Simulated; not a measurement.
# O3LaYb, a composed functional +U: a self-consistent calculation at fixed positions

Program: an electronic-structure code (development build), plane waves with its own PAW datasets. The cell is a known structure type with other elements put in, at an estimated volume. It was generated, and needn't be a real material.

## Input

Lengths are in Å, energies in eV and positions fractional. Keys for the starting density, mixing and convergence are left out.

```yaml
crystal:
  lattice:
    - [4.129614, 0.0, 0.0]
    - [0.0, 4.129614, 0.0]
    - [0.0, 0.0, 4.129614]
  atoms:
    - { symbol: O, position: [0.5, 0.5, 0.0] }
    - { symbol: O, position: [0.0, 0.5, 0.5] }
    - { symbol: O, position: [0.5, 0.0, 0.5] }
    - { symbol: La, position: [0.0, 0.0, 0.0] }
    - { symbol: Yb, position: [0.5, 0.5, 0.5] }
kpoints:
  mp_grid: { grid: [4, 4, 4], shift: [0.0, 0.0, 0.0] }
magnetization:
  spin_polarized: false
scf:
  occupations: { method: fermi_dirac }
hamiltonian:
  pseudopotentials: { kind: paw }
  xc:
    exchange: { pbe: { weight: 1.0, kappa: 1.1, mu: 0.2525 } }
    correlation: lda
  hubbard:
    projectors: all-electron-ortho-atomic
    sites: [{ species: La, l: d, u_eff: 6.19 }]
basis:
  ecutwfc: 420
```

## Result

- Free energy: -22023.0774 eV per cell, -4404.6155 eV per atom (its zero depends on the PAW datasets)
- Energy extrapolated to zero smearing: -22023.0069 eV per cell
- Valence electrons: 53
- k-points at the start of the run: 10
- Spin: not polarised

Electrons near each atom are the smooth valence density's integral over a sphere (radii in Å: O 0.95, La 1.40, Yb 1.40). The spheres may overlap, only waves up to 11 Å⁻¹ are summed, and the values aren't ionic charges.

| Atom | Electrons |
|---|---|
| O 1 | 5.82 |
| O 2 | 5.82 |
| O 3 | 5.82 |
| La 4 | 7.97 |
| Yb 5 | 23.02 |

Eigenvalues of the Hubbard occupation matrices (for one spin):

- La 4 5d: 0.06 0.06 0.10 0.10 0.10

Long-wave Fourier components of the smooth valence density, as the integral over the cell of the density times exp(-iG·r), in electrons:

| h k l | d, Å | Re | Im |
|---|---|---|---|
| 0 0 1 | 4.130 | -18.6 | 0.00 |
| 0 1 0 | 4.130 | -18.6 | 0.00 |
| 1 0 0 | 4.130 | -18.6 | 0.00 |
| 0 1 1 | 2.920 | 15.5 | 0.00 |
| 0 1 -1 | 2.920 | 15.5 | 0.00 |
| 1 0 1 | 2.920 | 15.5 | 0.00 |
| 1 0 -1 | 2.920 | 15.5 | 0.00 |
| 1 1 0 | 2.920 | 15.5 | 0.00 |
| 1 -1 0 | 2.920 | 15.5 | 0.00 |
| 1 1 1 | 2.384 | 0.16 | 0.00 |
| 1 1 -1 | 2.384 | 0.16 | 0.00 |
| 1 -1 1 | 2.384 | 0.16 | 0.00 |
| 1 -1 -1 | 2.384 | 0.16 | 0.00 |
| 0 0 2 | 2.065 | 23.6 | 0.00 |

This state isn't known to be the ground state.
